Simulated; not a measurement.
# TiCa2N2, a composed functional: a self-consistent calculation at fixed positions

Program: an electronic-structure code (development build), plane waves with its own PAW datasets. The cell is a known structure type with other elements put in, at an estimated volume. It was generated, and needn't be a real material.

## Input

Lengths are in Å, energies in eV and positions fractional. Keys for the starting density, mixing and convergence are left out.

```yaml
crystal:
  lattice:
    - [0.0, 3.53963035, 0.0]
    - [3.53963035, 0.0, 0.0]
    - [1.76981567, 1.76981567, -6.25166829]
  atoms:
    - { symbol: Ti, position: [0.0, 0.0, 0.0] }
    - { symbol: Ca, position: [0.336, 0.336, 0.328] }
    - { symbol: Ca, position: [0.664, 0.664, 0.672] }
    - { symbol: "N", position: [0.1455, 0.1455, 0.709] }
    - { symbol: "N", position: [0.8545, 0.8545, 0.291] }
kpoints:
  mp_grid: { grid: [5, 5, 3], shift: [0.0, 0.0, 0.0] }
magnetization:
  spin_polarized: false
scf:
  occupations: { method: tetrahedron }
  lower_state_search: "off"
hamiltonian:
  pseudopotentials: { kind: paw }
  xc: { exchange: { rpw86: 0.41, slater: 0.59 }, correlation: vwn5 }
basis:
  ecutwfc: 420
```

## Result

- Free energy: -6873.5546 eV per cell, -1374.7109 eV per atom (its zero depends on the PAW datasets)
- Valence electrons: 42
- k-points at the start of the run: 24
- Spin: not polarised

Electrons near each atom are the smooth valence density's integral over a sphere (radii in Å: Ti 1.40, Ca 1.40, N 1.02). The spheres may overlap, only waves up to 11 Å⁻¹ are summed, and the values aren't ionic charges.

| Atom | Electrons |
|---|---|
| Ti 1 | 11.69 |
| Ca 2 | 8.68 |
| Ca 3 | 8.68 |
| N 4 | 4.93 |
| N 5 | 4.93 |

Long-wave Fourier components of the smooth valence density, as its integral over the cell times exp(-iG·r), in electrons:

| h k l | d, Å | Re | Im |
|---|---|---|---|
| 0 0 1 | 6.252 | 0.07 | 0.00 |
| 0 1 0 | 3.406 | 6.28 | 0.00 |
| 0 1 1 | 3.406 | 6.28 | 0.00 |
| 1 0 0 | 3.406 | 6.28 | 0.00 |
| 1 0 1 | 3.406 | 6.28 | 0.00 |
| 0 0 2 | 3.126 | -5.59 | 0.00 |
| 0 1 2 | 2.698 | 11.0 | 0.00 |
| 0 1 -1 | 2.698 | 11.0 | 0.00 |
| 1 0 2 | 2.698 | 11.0 | 0.00 |
| 1 0 -1 | 2.698 | 11.0 | 0.00 |
| 1 1 1 | 2.503 | 21.8 | 0.00 |
| 1 -1 0 | 2.503 | 21.8 | 0.00 |
| 1 1 0 | 2.324 | 0.25 | 0.00 |
| 1 1 2 | 2.324 | 0.25 | 0.00 |

This state isn't known to be the ground state.
